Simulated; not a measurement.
# Bi2O9SrTa2, a composed functional: a self-consistent calculation at fixed positions

Program: an electronic-structure code (development build), plane waves with its own PAW datasets. The cell is strained, with displaced atoms. It was generated, and needn't be a real material.

## Input

Lengths are in Å, energies in eV and positions fractional. Keys for the starting density, mixing and convergence are left out.

```yaml
crystal:
  lattice:
    - [-1.75311868, 1.58773203, 12.08152039]
    - [1.99204313, -2.12386919, 12.20257945]
    - [1.91713597, 2.28788648, -12.16526116]
  atoms:
    - { symbol: Bi, position: [0.21346403, 0.20920213, 0.02197946] }
    - { symbol: Bi, position: [0.79701688, 0.78648224, 0.98321401] }
    - { symbol: O, position: [0.50615322, 0.50196089, 0.01016459] }
    - { symbol: O, position: [0.36447831, 0.37602676, 0.04884636] }
    - { symbol: O, position: [0.6268134, 0.6263825, 0.95041932] }
    - { symbol: Sr, position: [0.98315996, 0.01218442, 0.99254999] }
    - { symbol: O, position: [0.78322797, 0.24307119, 0.52163286] }
    - { symbol: O, position: [0.22467742, 0.78693097, 0.52077131] }
    - { symbol: O, position: [0.58518061, 0.08352512, 0.51188793] }
    - { symbol: O, position: [0.06258409, 0.60313387, 0.51962603] }
    - { symbol: O, position: [0.44871006, 0.93946644, 0.54228404] }
    - { symbol: O, position: [0.94601086, 0.4217769, 0.50525226] }
    - { symbol: Ta, position: [0.40498769, 0.40793104, 0.98021461] }
    - { symbol: Ta, position: [0.56751982, 0.58350964, 0.97842679] }
kpoints:
  mp_grid: { grid: [5, 5, 6], shift: [0.5, 0.0, 0.0] }
magnetization:
  spin_polarized: false
scf:
  occupations: { method: gaussian, width: 0.1 }
  lower_state_search: "off"
hamiltonian:
  pseudopotentials: { kind: paw }
  xc: { exchange: r2scan, correlation: pbe }
basis:
  ecutwfc: 500
```

## Result

- Free energy: -53384.5454 eV per cell, -3813.1818 eV per atom (its zero depends on the PAW datasets)
- Energy extrapolated to zero smearing: -53384.5454 eV per cell
- Valence electrons: 120
- k-points at the start of the run: 76
- Spin: not polarised

Electrons near each atom are the smooth valence density's integral over a sphere (radii in Å: Bi 1.40, O 0.95, Sr 1.40, Ta 1.40). The spheres may overlap, only waves up to 11 Å⁻¹ are summed, and the values aren't ionic charges.

| Atom | Electrons |
|---|---|
| Bi 1 | 12.58 |
| Bi 2 | 12.50 |
| O 3 | 5.86 |
| O 4 | 5.88 |
| O 5 | 6.11 |
| Sr 6 | 8.12 |
| O 7 | 5.73 |
| O 8 | 5.74 |
| O 9 | 5.88 |
| O 10 | 5.89 |
| O 11 | 5.90 |
| O 12 | 5.89 |
| Ta 13 | 12.66 |
| Ta 14 | 13.10 |

Long-wave Fourier components of the smooth valence density, as the integral over the cell of the density times exp(-iG·r), in electrons:

| h k l | d, Å | Re | Im |
|---|---|---|---|
| 1 1 -1 | 12.131 | 2.53 | -0.71 |
| 2 2 -2 | 6.066 | 5.91 | 0.38 |
| 3 3 -3 | 4.044 | -19.9 | 1.72 |
| 0 1 0 | 3.862 | -13.8 | -0.82 |
| 0 1 -1 | 3.841 | -12.0 | -0.27 |
| 1 0 -1 | 3.835 | -13.1 | 0.50 |
| 1 0 0 | 3.788 | -13.1 | -0.07 |
| 1 2 -2 | 3.548 | -1.91 | -1.55 |
| 1 2 -1 | 3.542 | -4.17 | -0.47 |
| 2 1 -2 | 3.481 | -5.29 | 0.94 |
| 2 1 -1 | 3.426 | -4.90 | 1.57 |
| 2 3 -3 | 3.090 | 26.6 | -1.49 |
| 2 3 -2 | 3.072 | 28.8 | -0.80 |
| 4 4 -4 | 3.033 | -13.3 | 2.22 |

This state isn't known to be the ground state.
